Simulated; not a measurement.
# SrSe, PBE: a self-consistent calculation at fixed positions

Program: an electronic-structure code (development build), plane waves with its own PAW datasets. The cell is a known structure type with other elements put in, at an estimated volume. It was generated, and needn't be a real material.

## Input

Lengths are in Å, energies in eV and positions fractional. Keys for the starting density, mixing and convergence are left out.

```yaml
crystal:
  lattice:
    - [0.0, 3.175982, 3.175982]
    - [3.175982, 0.0, 3.175982]
    - [3.175982, 3.175982, 0.0]
  atoms:
    - { symbol: Sr, position: [0.0, 0.0, 0.0] }
    - { symbol: Se, position: [0.5, 0.5, 0.5] }
kpoints:
  mp_grid: { grid: [5, 5, 5], shift: [0.0, 0.0, 0.0] }
magnetization:
  spin_polarized: false
scf:
  occupations: { method: fermi_dirac }
  lower_state_search: "off"
hamiltonian:
  pseudopotentials: { kind: paw }
  xc: pbe
basis:
  ecutwfc: 420
```

## Result

- Free energy: -9017.4366 eV per cell, -4508.7183 eV per atom (its zero depends on the PAW datasets)
- Energy extrapolated to zero smearing: -9017.4366 eV per cell
- Valence electrons: 26
- k-points at the start of the run: 10
- Spin: not polarised

Electrons near each atom are the smooth valence density's integral over a sphere (radii in Å: Sr 1.40, Se 1.40). The spheres may overlap, only waves up to 11 Å⁻¹ are summed, and the values aren't ionic charges.

| Atom | Electrons |
|---|---|
| Sr 1 | 8.02 |
| Se 2 | 15.09 |

Long-wave Fourier components of the smooth valence density, as its integral over the cell times exp(-iG·r), in electrons:

| h k l | d, Å | Re | Im |
|---|---|---|---|
| 1 1 1 | 3.667 | -6.65 | 0.00 |
| 0 0 1 | 3.667 | -6.65 | 0.00 |
| 0 1 0 | 3.667 | -6.65 | 0.00 |
| 1 0 0 | 3.667 | -6.65 | 0.00 |
| 0 1 1 | 3.176 | 16.3 | 0.00 |
| 1 0 1 | 3.176 | 16.3 | 0.00 |
| 1 1 0 | 3.176 | 16.3 | 0.00 |
| 1 1 2 | 2.246 | 11.6 | 0.00 |
| 1 2 1 | 2.246 | 11.6 | 0.00 |
| 1 -1 0 | 2.246 | 11.6 | 0.00 |
| 2 1 1 | 2.246 | 11.6 | 0.00 |
| 0 1 -1 | 2.246 | 11.6 | 0.00 |
| 1 0 -1 | 2.246 | 11.6 | 0.00 |
| 2 2 1 | 1.915 | -5.27 | 0.00 |

This state isn't known to be the ground state.
